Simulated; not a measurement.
# DyCuGa3, PBE: a self-consistent calculation at fixed positions

Program: an electronic-structure code (development build), plane waves with its own PAW datasets. The cell is a known structure type with other elements put in, at an estimated volume. It was generated, and needn't be a real material.

## Input

Lengths are in Å, energies in eV and positions fractional. Keys for the starting density, mixing and convergence are left out.

```yaml
crystal:
  lattice:
    - [0.0, 4.19641037, 0.0]
    - [4.19641037, 0.0, 0.0]
    - [2.09820468, 2.09820468, -5.21084553]
  atoms:
    - { symbol: Dy, position: [0.5691, 0.5691, 0.8618], spin: 5.0 }
    - { symbol: Cu, position: [0.1834, 0.1834, 0.6332], spin: 1.0 }
    - { symbol: Ga, position: [0.9558, 0.9558, 0.0884] }
    - { symbol: Ga, position: [0.8197, 0.3197, 0.3606] }
    - { symbol: Ga, position: [0.3197, 0.8197, 0.3606] }
kpoints:
  mp_grid: { grid: [5, 5, 4], shift: [0.0, 0.0, 0.5] }
magnetization:
  spin_polarized: true
scf:
  occupations: { method: gaussian, width: 0.0939 }
hamiltonian:
  pseudopotentials: { kind: paw }
  xc: pbe
basis:
  ecutwfc: 420
```

## Result

- Free energy: -28581.7776 eV per cell, -5716.3555 eV per atom (its zero depends on the PAW datasets)
- Energy extrapolated to zero smearing: -28581.7581 eV per cell
- Valence electrons: 78
- k-points at the start of the run: 50 (the crystal's symmetry wasn't imposed)
- Spin: collinear
- Total spin moment of the cell: about 4.7 μB

Electrons near each atom are the smooth valence density's integral over a sphere (radii in Å: Dy 1.40, Cu 1.40, Ga 1.40). The spheres may overlap, only waves up to 11 Å⁻¹ are summed, and the values aren't ionic charges. The spin moments are the program's own, from other spheres that don't overlap.

| Atom | Electrons | Spin moment, μB |
|---|---|---|
| Dy 1 | 17.73 | 4.64 |
| Cu 2 | 18.78 | 0.01 |
| Ga 3 | 12.41 | 0.00 |
| Ga 4 | 12.21 | 0.00 |
| Ga 5 | 12.21 | 0.00 |

Long-wave Fourier components of the smooth valence density, as its integral over the cell times exp(-iG·r), in electrons:

| h k l | d, Å | Re | Im |
|---|---|---|---|
| 0 0 1 | 5.211 | -5.66 | 2.22 |
| 0 1 0 | 3.893 | 3.11 | -5.70 |
| 1 0 0 | 3.893 | 3.11 | -5.70 |
| 0 1 1 | 3.893 | 3.11 | 5.70 |
| 1 0 1 | 3.893 | 3.11 | 5.70 |
| 1 -1 0 | 2.967 | 17.9 | 0.00 |
| 1 1 1 | 2.967 | 17.9 | 0.00 |
| 0 1 -1 | 2.676 | -10.4 | 21.7 |
| 1 0 -1 | 2.676 | -10.4 | 21.7 |
| 0 1 2 | 2.676 | -10.4 | -21.7 |
| 1 0 2 | 2.676 | -10.4 | -21.7 |
| 0 0 2 | 2.605 | -2.57 | 6.55 |
| 1 1 0 | 2.579 | 15.9 | -26.9 |
| 1 -1 1 | 2.579 | 15.9 | 26.9 |

This state isn't known to be the ground state. An open f shell has many self-consistent states, and a run often ends in a higher one.
